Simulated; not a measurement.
# S4HgIn2, r2SCAN with spin-orbit coupling: a self-consistent calculation at fixed positions

Program: an electronic-structure code (development build), plane waves with its own PAW datasets. The cell is a known structure type with other elements put in, at an estimated volume. It was generated, and needn't be a real material. It carries a charge of -1 e.

## Input

Lengths are in Å, energies in eV and positions fractional. Keys for the starting density, mixing and convergence are left out.

```yaml
crystal:
  lattice:
    - [0.0, 5.556189, 0.0]
    - [5.556189, 0.0, 0.0]
    - [2.778095, 2.778095, -5.687286]
  atoms:
    - { symbol: S, position: [0.367, 0.407, 0.726] }
    - { symbol: S, position: [0.593, 0.093, 0.274] }
    - { symbol: S, position: [0.907, 0.867, 0.726] }
    - { symbol: S, position: [0.133, 0.633, 0.274] }
    - { symbol: Hg, position: [0.0, 0.0, 0.0] }
    - { symbol: In, position: [0.75, 0.25, 0.5] }
    - { symbol: In, position: [0.5, 0.5, 0.0] }
kpoints:
  mp_grid: { grid: [4, 4, 3], shift: [0.0, 0.0, 0.0] }
magnetization:
  noncollinear: true
  spin_orbit: true
scf:
  occupations: { method: fermi_dirac }
hamiltonian:
  pseudopotentials: { kind: paw_fr }
  xc: r2scan
total_charge: -1
basis:
  ecutwfc: 500
```

## Result

- Free energy: -28624.8886 eV per cell, -4089.2698 eV per atom (its zero depends on the PAW datasets)
- Energy extrapolated to zero smearing: -28624.8499 eV per cell
- Valence electrons: 71
- k-points at the start of the run: 26
- Spin: spinor wavefunctions, with every site's spin moment under 0.01 μB

Electrons near each atom are the smooth valence density's integral over a sphere (radii in Å: S 1.32, Hg 1.40, In 1.40). The spheres may overlap, only waves up to 11 Å⁻¹ are summed, and the values aren't ionic charges.

| Atom | Electrons |
|---|---|
| S 1 | 5.41 |
| S 2 | 5.41 |
| S 3 | 5.41 |
| S 4 | 5.41 |
| Hg 5 | 18.75 |
| In 6 | 11.59 |
| In 7 | 11.55 |

Long-wave Fourier components of the smooth valence density, as the integral over the cell of the density times exp(-iG·r), in electrons:

| h k l | d, Å | Re | Im |
|---|---|---|---|
| 0 0 1 | 5.687 | 14.3 | 0.00 |
| 0 1 0 | 4.992 | 6.31 | -8.50 |
| 0 1 1 | 4.992 | 6.31 | 8.50 |
| 1 0 1 | 4.992 | 6.31 | -8.50 |
| 1 0 0 | 4.992 | 6.31 | 8.50 |
| 1 1 1 | 3.929 | 14.6 | 0.00 |
| 1 -1 0 | 3.929 | 14.6 | 0.00 |
| 1 1 0 | 3.232 | 29.3 | 11.7 |
| 1 -1 1 | 3.232 | 29.3 | 11.7 |
| 1 1 2 | 3.232 | 29.3 | -11.7 |
| 1 -1 -1 | 3.232 | 29.3 | -11.7 |
| 0 1 2 | 3.132 | 5.16 | -8.43 |
| 0 1 -1 | 3.132 | 5.16 | 8.43 |
| 1 0 2 | 3.132 | 5.16 | 8.43 |

This state isn't known to be the ground state.
